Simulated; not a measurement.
# Yb2, a composed functional: a self-consistent calculation at fixed positions

Program: an electronic-structure code (development build), plane waves with its own PAW datasets. The cell is a known structure type with other elements put in, at an estimated volume. It was generated, and needn't be a real material.

## Input

Lengths are in Å, energies in eV and positions fractional. Keys for the starting density, mixing and convergence are left out.

```yaml
crystal:
  lattice:
    - [1.718561, 2.976632, 0.0]
    - [-1.718561, 2.976632, 0.0]
    - [0.0, 0.0, 5.395742]
  atoms:
    - { symbol: Yb, position: [0.33333, 0.33334, 0.25] }
    - { symbol: Yb, position: [0.66666, 0.66667, 0.75] }
kpoints:
  mp_grid: { grid: [6, 6, 4], shift: [0.0, 0.0, 0.0] }
magnetization:
  spin_polarized: false
scf:
  occupations: { method: fermi_dirac }
  lower_state_search: "off"
hamiltonian:
  pseudopotentials: { kind: paw }
  xc: { exchange: b88, correlation: pbe }
basis:
  ecutwfc: 420
```

## Result

- Free energy: -27657.6641 eV per cell, -13828.8320 eV per atom (its zero depends on the PAW datasets)
- Energy extrapolated to zero smearing: -27657.5838 eV per cell
- Valence electrons: 48
- k-points at the start of the run: 21
- Spin: not polarised

Electrons near each atom are the smooth valence density's integral over a sphere (radii in Å: Yb 1.40). The spheres may overlap, only waves up to 11 Å⁻¹ are summed, and the values aren't ionic charges.

| Atom | Electrons |
|---|---|
| Yb 1 | 22.15 |
| Yb 2 | 22.15 |

Long-wave Fourier components of the smooth valence density, as its integral over the cell times exp(-iG·r), in electrons:

| h k l | d, Å | Re | Im |
|---|---|---|---|
| 0 1 0 | 2.977 | -16.3 | 0.00 |
| 1 0 0 | 2.977 | -16.3 | 0.00 |
| 1 1 0 | 2.977 | -16.3 | 0.00 |
| 0 0 2 | 2.698 | -30.7 | 0.00 |
| 0 1 1 | 2.606 | -26.0 | 0.00 |
| 0 1 -1 | 2.606 | 26.0 | 0.00 |
| 1 0 1 | 2.606 | -26.0 | 0.00 |
| 1 0 -1 | 2.606 | 26.0 | 0.00 |
| 1 1 1 | 2.606 | 26.0 | 0.00 |
| 1 1 -1 | 2.606 | -26.0 | 0.00 |
| 0 1 2 | 1.999 | 12.0 | 0.00 |
| 0 1 -2 | 1.999 | 12.0 | 0.00 |
| 1 0 2 | 1.999 | 12.0 | 0.00 |
| 1 0 -2 | 1.999 | 12.0 | 0.00 |

This state isn't known to be the ground state.
